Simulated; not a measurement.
# Hg2S4O10, a composed functional: a self-consistent calculation at fixed positions

Program: an electronic-structure code (development build), plane waves with its own PAW datasets. The cell is a known structure type with other elements put in, at an estimated volume. It was generated, and needn't be a real material.

## Input

Lengths are in Å, energies in eV and positions fractional. Keys for the starting density, mixing and convergence are left out.

```yaml
crystal:
  lattice:
    - [3.965425, 5.593799, 0.0]
    - [3.965425, -5.593799, 0.0]
    - [2.919124, 0.0, -5.184842]
  atoms:
    - { symbol: Hg, position: [0.58867, 0.41133, 0.75] }
    - { symbol: Hg, position: [0.41133, 0.58867, 0.25] }
    - { symbol: S, position: [0.28494, 0.00388, 0.38141] }
    - { symbol: S, position: [0.99612, 0.71506, 0.11859] }
    - { symbol: S, position: [0.71506, 0.99612, 0.61859] }
    - { symbol: S, position: [0.00388, 0.28494, 0.88141] }
    - { symbol: O, position: [0.4752, 0.9204, 0.2771] }
    - { symbol: O, position: [0.0796, 0.5248, 0.2229] }
    - { symbol: O, position: [0.5248, 0.0796, 0.7229] }
    - { symbol: O, position: [0.9204, 0.4752, 0.7771] }
    - { symbol: O, position: [0.4043, 0.2749, 0.1825] }
    - { symbol: O, position: [0.7251, 0.5957, 0.3175] }
    - { symbol: O, position: [0.5957, 0.7251, 0.8175] }
    - { symbol: O, position: [0.2749, 0.4043, 0.6825] }
    - { symbol: O, position: [0.0865, 0.9135, 0.25] }
    - { symbol: O, position: [0.9135, 0.0865, 0.75] }
kpoints:
  mp_grid: { grid: [3, 3, 4], shift: [0.5, 0.5, 0.0] }
magnetization:
  spin_polarized: false
scf:
  occupations: { method: cold, width: 0.0563 }
  lower_state_search: "off"
hamiltonian:
  pseudopotentials: { kind: paw }
  xc: { exchange: { slater: 0.74, b88: 0.26 }, correlation: pbe }
basis:
  ecutwfc: 420
```

## Result

- Free energy: -36060.1453 eV per cell, -2253.7591 eV per atom (its zero depends on the PAW datasets)
- Energy extrapolated to zero smearing: -36060.1453 eV per cell
- Valence electrons: 124
- k-points at the start of the run: 14
- Spin: not polarised

Electrons near each atom are the smooth valence density's integral over a sphere (radii in Å: Hg 1.40, S 1.32, O 0.95). The spheres may overlap, only waves up to 11 Å⁻¹ are summed, and the values aren't ionic charges.

| Atom | Electrons |
|---|---|
| Hg 1 | 18.58 |
| Hg 2 | 18.58 |
| S 3 | 6.45 |
| S 4 | 6.45 |
| S 5 | 6.45 |
| S 6 | 6.45 |
| O 7 | 5.66 |
| O 8 | 5.66 |
| O 9 | 5.66 |
| O 10 | 5.66 |
| O 11 | 5.67 |
| O 12 | 5.67 |
| O 13 | 5.67 |
| O 14 | 5.67 |
| O 15 | 5.66 |
| O 16 | 5.66 |

Long-wave Fourier components of the smooth valence density, as its integral over the cell times exp(-iG·r), in electrons:

| h k l | d, Å | Re | Im |
|---|---|---|---|
| 0 1 0 | 5.880 | -24.9 | 0.00 |
| 1 0 0 | 5.880 | -24.9 | 0.00 |
| 1 -1 0 | 5.594 | 11.1 | 0.00 |
| 0 1 1 | 5.080 | 23.1 | 0.00 |
| 1 0 1 | 5.080 | -23.1 | 0.00 |
| 1 -1 -1 | 3.803 | -2.62 | 0.00 |
| 1 -1 1 | 3.803 | 2.62 | 0.00 |
| 1 1 0 | 3.455 | 11.1 | 0.00 |
| 1 -2 0 | 3.282 | -3.99 | 0.00 |
| 2 -1 0 | 3.282 | -3.99 | 0.00 |
| 1 0 -1 | 3.270 | 29.4 | 0.00 |
| 0 1 -1 | 3.270 | -29.4 | 0.00 |
| 0 2 1 | 3.192 | -28.9 | 0.00 |
| 2 0 1 | 3.192 | 28.9 | 0.00 |

This state isn't known to be the ground state.
